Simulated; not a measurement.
# ZnIr4Tm, r2SCAN: a self-consistent calculation at fixed positions

Program: an electronic-structure code (development build), plane waves with its own PAW datasets. The cell is a known structure type with other elements put in, at an estimated volume. It was generated, and needn't be a real material.

## Input

Lengths are in Å, energies in eV and positions fractional. Keys for the starting density, mixing and convergence are left out.

```yaml
crystal:
  lattice:
    - [0.0, 3.62744, 3.62744]
    - [3.62744, 0.0, 3.62744]
    - [3.62744, 3.62744, 0.0]
  atoms:
    - { symbol: Zn, position: [0.25, 0.25, 0.25] }
    - { symbol: Ir, position: [0.625, 0.625, 0.625] }
    - { symbol: Ir, position: [0.125, 0.625, 0.625] }
    - { symbol: Ir, position: [0.625, 0.625, 0.125] }
    - { symbol: Ir, position: [0.625, 0.125, 0.625] }
    - { symbol: Tm, position: [0.0, 0.0, 0.0] }
kpoints:
  mp_grid: { grid: [4, 4, 4], shift: [0.0, 0.0, 0.0] }
magnetization:
  spin_polarized: false
scf:
  occupations: { method: fermi_dirac }
  lower_state_search: standard
hamiltonian:
  pseudopotentials: { kind: paw }
  xc: r2scan
basis:
  ecutwfc: 500
```

## Result

- Free energy: -64044.0686 eV per cell, -10674.0114 eV per atom (its zero depends on the PAW datasets)
- Energy extrapolated to zero smearing: -64043.8537 eV per cell
- Valence electrons: 103
- k-points at the start of the run: 36 (the crystal's symmetry wasn't imposed)
- Spin: not polarised

Electrons near each atom are the smooth valence density's integral over a sphere (radii in Å: Zn 1.40, Ir 1.40, Tm 1.40). The spheres may overlap, only waves up to 11 Å⁻¹ are summed, and the values aren't ionic charges.

| Atom | Electrons |
|---|---|
| Zn 1 | 11.12 |
| Ir 2 | 16.39 |
| Ir 3 | 16.39 |
| Ir 4 | 16.39 |
| Ir 5 | 16.39 |
| Tm 6 | 21.05 |

Long-wave Fourier components of the smooth valence density, as its integral over the cell times exp(-iG·r), in electrons:

| h k l | d, Å | Re | Im |
|---|---|---|---|
| 0 0 1 | 4.189 | 0.45 | 8.29 |
| 0 1 0 | 4.189 | 0.45 | 8.29 |
| 1 0 0 | 4.189 | 0.45 | 8.29 |
| 1 1 1 | 4.189 | 0.45 | -8.29 |
| 0 1 1 | 3.627 | 8.17 | 0.00 |
| 1 0 1 | 3.627 | 8.17 | 0.00 |
| 1 1 0 | 3.627 | 8.17 | 0.00 |
| 1 2 1 | 2.565 | 21.7 | 0.00 |
| 2 1 1 | 2.565 | 21.7 | 0.00 |
| 0 1 -1 | 2.565 | 21.7 | 0.00 |
| 1 0 -1 | 2.565 | 21.7 | 0.00 |
| 1 1 2 | 2.565 | 21.7 | 0.00 |
| 1 -1 0 | 2.565 | 21.7 | 0.00 |
| 0 1 2 | 2.187 | 22.0 | 16.3 |

This state isn't known to be the ground state.
